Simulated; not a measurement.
# C2Cl2O4Pb2, r2SCAN: a self-consistent calculation at fixed positions

Program: an electronic-structure code (development build), plane waves with its own PAW datasets. The cell is a slab in vacuum. It was generated, and needn't be a real material.

## Input

Lengths are in Å, energies in eV and positions fractional. Keys for the starting density, mixing and convergence are left out.

```yaml
crystal:
  lattice:
    - [9.044498, 0.0, 0.0]
    - [0.013733, 4.084688, 0.0]
    - [0.0, 0.0, 19.38178999]
  atoms:
    - { symbol: C, position: [0.515223, 0.613338, 0.47203085] }
    - { symbol: C, position: [0.529461, 0.315962, 0.53009778] }
    - { symbol: Cl, position: [0.890784, 0.258955, 0.45346632] }
    - { symbol: Cl, position: [0.152357, 0.66972, 0.54941491] }
    - { symbol: O, position: [0.629964, 0.765607, 0.46841125] }
    - { symbol: O, position: [0.393947, 0.669874, 0.43855599] }
    - { symbol: O, position: [0.41791, 0.177985, 0.53652076] }
    - { symbol: O, position: [0.639744, 0.27516, 0.56144402] }
    - { symbol: Pb, position: [0.805931, 0.723521, 0.5611394] }
    - { symbol: Pb, position: [0.228013, 0.215052, 0.44407066] }
kpoints:
  mp_grid: { grid: [2, 5, 1], shift: [0.0, 0.0, 0.0] }
magnetization:
  spin_polarized: false
scf:
  occupations: { method: fermi_dirac }
  lower_state_search: "off"
hamiltonian:
  pseudopotentials: { kind: paw }
  xc: r2scan
efield:
  axis: 3
  dipole_correction: true
basis:
  ecutwfc: 500
```

## Result

- Free energy: -28786.8467 eV per cell, -2878.6847 eV per atom (its zero depends on the PAW datasets)
- Energy extrapolated to zero smearing: -28786.8467 eV per cell
- Valence electrons: 74
- k-points at the start of the run: 6
- Spin: not polarised

Electrons near each atom are the smooth valence density's integral over a sphere (radii in Å: C 1.06, Cl 1.28, O 0.95, Pb 1.40). The spheres may overlap, only waves up to 11 Å⁻¹ are summed, and the values aren't ionic charges.

| Atom | Electrons |
|---|---|
| C 1 | 5.54 |
| C 2 | 6.31 |
| Cl 3 | 6.18 |
| Cl 4 | 6.18 |
| O 5 | 6.03 |
| O 6 | 5.93 |
| O 7 | 6.13 |
| O 8 | 6.14 |
| Pb 9 | 11.75 |
| Pb 10 | 11.75 |

Long-wave Fourier components of the smooth valence density, as its integral over the cell times exp(-iG·r), in electrons:

| h k l | d, Å | Re | Im |
|---|---|---|---|
| 0 0 1 | 19.382 | -69.2 | 0.76 |
| 0 0 2 | 9.691 | 56.1 | -1.23 |
| 1 0 0 | 9.044 | -9.70 | 1.39 |
| 1 0 1 | 8.196 | 2.33 | -0.67 |
| 1 0 -1 | 8.196 | 16.8 | -1.89 |
| 1 0 2 | 6.612 | 3.64 | -0.01 |
| 1 0 -2 | 6.612 | -21.7 | 2.02 |
| 0 0 3 | 6.461 | -37.6 | 1.26 |
| 1 0 3 | 5.257 | -7.11 | 0.43 |
| 1 0 -3 | 5.257 | 23.4 | -1.73 |
| 0 0 4 | 4.845 | 17.8 | -0.84 |
| 2 0 0 | 4.522 | -9.94 | 1.62 |
| 2 0 1 | 4.404 | 10.3 | -1.84 |
| 2 0 -1 | 4.404 | 7.20 | -0.79 |

This state isn't known to be the ground state.
